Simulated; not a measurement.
# Ag6S4Cs2, r2SCAN: a self-consistent calculation at fixed positions

Program: an electronic-structure code (development build), plane waves with its own PAW datasets. The cell is a known structure type with other elements put in, then strained and with its atoms displaced. It was generated, and needn't be a real material.

## Input

Lengths are in Å, energies in eV and positions fractional. Keys for the starting density, mixing and convergence are left out.

```yaml
crystal:
  lattice:
    - [-0.077441, 4.267905, 0.100273]
    - [8.754938, -2.280277, -0.008596]
    - [3.717374, -0.247237, -8.164318]
  atoms:
    - { symbol: Ag, position: [0.072698, 0.112686, 0.593046] }
    - { symbol: Ag, position: [0.946549, 0.885622, 0.400011] }
    - { symbol: S, position: [0.51705, 0.042333, 0.780628] }
    - { symbol: S, position: [0.479403, 0.956095, 0.222912] }
    - { symbol: Ag, position: [0.60039, 0.193296, 0.35274] }
    - { symbol: Ag, position: [0.403534, 0.82099, 0.643593] }
    - { symbol: Ag, position: [0.689509, 0.377993, 0.559153] }
    - { symbol: Ag, position: [0.308679, 0.620508, 0.440818] }
    - { symbol: S, position: [0.207016, 0.392436, 0.309886] }
    - { symbol: S, position: [0.802975, 0.601, 0.695862] }
    - { symbol: Cs, position: [0.13334, 0.274943, 0.950217] }
    - { symbol: Cs, position: [0.86949, 0.731189, 0.038472] }
kpoints:
  mp_grid: { grid: [5, 3, 3], shift: [0.5, 0.0, 0.0] }
magnetization:
  spin_polarized: false
scf:
  occupations: { method: fermi_dirac, width: 0.0385 }
  lower_state_search: "off"
hamiltonian:
  pseudopotentials: { kind: paw }
  xc: r2scan
basis:
  ecutwfc: 500
```

## Result

- Free energy: -60624.2836 eV per cell, -5052.0236 eV per atom (its zero depends on the PAW datasets)
- Energy extrapolated to zero smearing: -60624.2836 eV per cell
- Valence electrons: 156
- k-points at the start of the run: 23
- Spin: not polarised

Electrons near each atom are the smooth valence density's integral over a sphere (radii in Å: Ag 1.40, S 1.32, Cs 1.40). The spheres may overlap, only waves up to 11 Å⁻¹ are summed, and the values aren't ionic charges.

| Atom | Electrons |
|---|---|
| Ag 1 | 18.03 |
| Ag 2 | 18.03 |
| S 3 | 5.25 |
| S 4 | 5.24 |
| Ag 5 | 17.97 |
| Ag 6 | 17.95 |
| Ag 7 | 17.95 |
| Ag 8 | 17.94 |
| S 9 | 5.22 |
| S 10 | 5.19 |
| Cs 11 | 6.69 |
| Cs 12 | 6.69 |

Long-wave Fourier components of the smooth valence density, as the integral over the cell of the density times exp(-iG·r), in electrons:

| h k l | d, Å | Re | Im |
|---|---|---|---|
| 0 0 1 | 8.175 | -71.8 | -0.32 |
| 0 1 0 | 7.949 | 14.9 | -0.68 |
| 0 1 1 | 7.414 | -6.62 | 1.04 |
| 0 1 -1 | 4.801 | -0.29 | 0.23 |
| 0 1 2 | 4.451 | -11.4 | -1.01 |
| 0 2 1 | 4.341 | -1.18 | 0.87 |
| 1 -1 0 | 4.130 | -7.47 | -2.88 |
| 1 0 0 | 4.104 | -6.83 | -1.66 |
| 0 0 2 | 4.088 | 19.7 | 1.24 |
| 0 2 0 | 3.975 | -15.1 | 2.39 |
| 1 -1 -1 | 3.934 | 7.79 | 2.18 |
| 1 0 1 | 3.761 | 10.2 | 1.13 |
| 0 2 2 | 3.707 | 1.81 | -3.07 |
| 1 0 -1 | 3.581 | 1.35 | 2.11 |

This state isn't known to be the ground state.
